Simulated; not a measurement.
# Cs2AgAuSi6, a composed functional: a self-consistent calculation at fixed positions

Program: an electronic-structure code (development build), plane waves with its own PAW datasets. The cell is a known structure type with other elements put in, at an estimated volume. It was generated, and needn't be a real material.

## Input

Lengths are in Å, energies in eV and positions fractional. Keys for the starting density, mixing and convergence are left out.

```yaml
crystal:
  lattice:
    - [0.0, 4.844482, 4.844482]
    - [4.844482, 0.0, 4.844482]
    - [4.844482, 4.844482, 0.0]
  atoms:
    - { symbol: Cs, position: [0.25, 0.25, 0.25] }
    - { symbol: Cs, position: [0.75, 0.75, 0.75] }
    - { symbol: Ag, position: [0.5, 0.5, 0.5] }
    - { symbol: Au, position: [0.0, 0.0, 0.0] }
    - { symbol: Si, position: [0.76, 0.24, 0.24] }
    - { symbol: Si, position: [0.24, 0.76, 0.24] }
    - { symbol: Si, position: [0.24, 0.76, 0.76] }
    - { symbol: Si, position: [0.76, 0.24, 0.76] }
    - { symbol: Si, position: [0.24, 0.24, 0.76] }
    - { symbol: Si, position: [0.76, 0.76, 0.24] }
kpoints:
  mp_grid: { grid: [2, 2, 2], shift: [0, 0, 0] }
magnetization:
  spin_polarized: false
scf:
  occupations: { method: fermi_dirac, width: 0.0746 }
hamiltonian:
  pseudopotentials: { kind: paw }
  xc:
    exchange: pbe
    correlation: pbe
    exx: { coeff: 0.227, omega: 0.187 }
basis:
  ecutwfc: 420
```

## Result

The hybrid ran on the mesh above. Its free energy and density were then corrected to a 3×3×3 mesh, by adding the change that a PBE run showed between the two meshes.

- Free energy: -35901.7601 eV per cell, -3590.1760 eV per atom (its zero depends on the PAW datasets)
- Valence electrons: 80
- k-points at the start of the run: 3
- Spin: not polarised

Electrons near each atom are the smooth valence density's integral over a sphere (radii in Å: Cs 1.40, Ag 1.40, Au 1.40, Si 1.40). The spheres may overlap, only waves up to 11 Å⁻¹ are summed, and the values aren't ionic charges.

| Atom | Electrons |
|---|---|
| Cs 1 | 6.78 |
| Cs 2 | 6.78 |
| Ag 3 | 18.40 |
| Au 4 | 18.68 |
| Si 5 | 3.14 |
| Si 6 | 3.14 |
| Si 7 | 3.14 |
| Si 8 | 3.14 |
| Si 9 | 3.14 |
| Si 10 | 3.14 |

Long-wave Fourier components of the smooth valence density, as its integral over the cell times exp(-iG·r), in electrons:

| h k l | d, Å | Re | Im |
|---|---|---|---|
| 0 0 1 | 5.594 | 0.61 | 0.00 |
| 0 1 0 | 5.594 | 0.61 | 0.00 |
| 1 0 0 | 5.594 | 0.61 | 0.00 |
| 1 1 1 | 5.594 | 0.61 | 0.00 |
| 0 1 1 | 4.845 | 24.9 | 0.00 |
| 1 0 1 | 4.845 | 24.9 | 0.00 |
| 1 1 0 | 4.845 | 24.9 | 0.00 |
| 0 1 -1 | 3.426 | 31.4 | 0.00 |
| 1 0 -1 | 3.426 | 31.4 | 0.00 |
| 1 1 2 | 3.426 | 31.4 | 0.00 |
| 1 -1 0 | 3.426 | 31.4 | 0.00 |
| 1 2 1 | 3.426 | 31.4 | 0.00 |
| 2 1 1 | 3.426 | 31.4 | 0.00 |
| 0 1 2 | 2.921 | -1.05 | 0.00 |

This state isn't known to be the ground state.
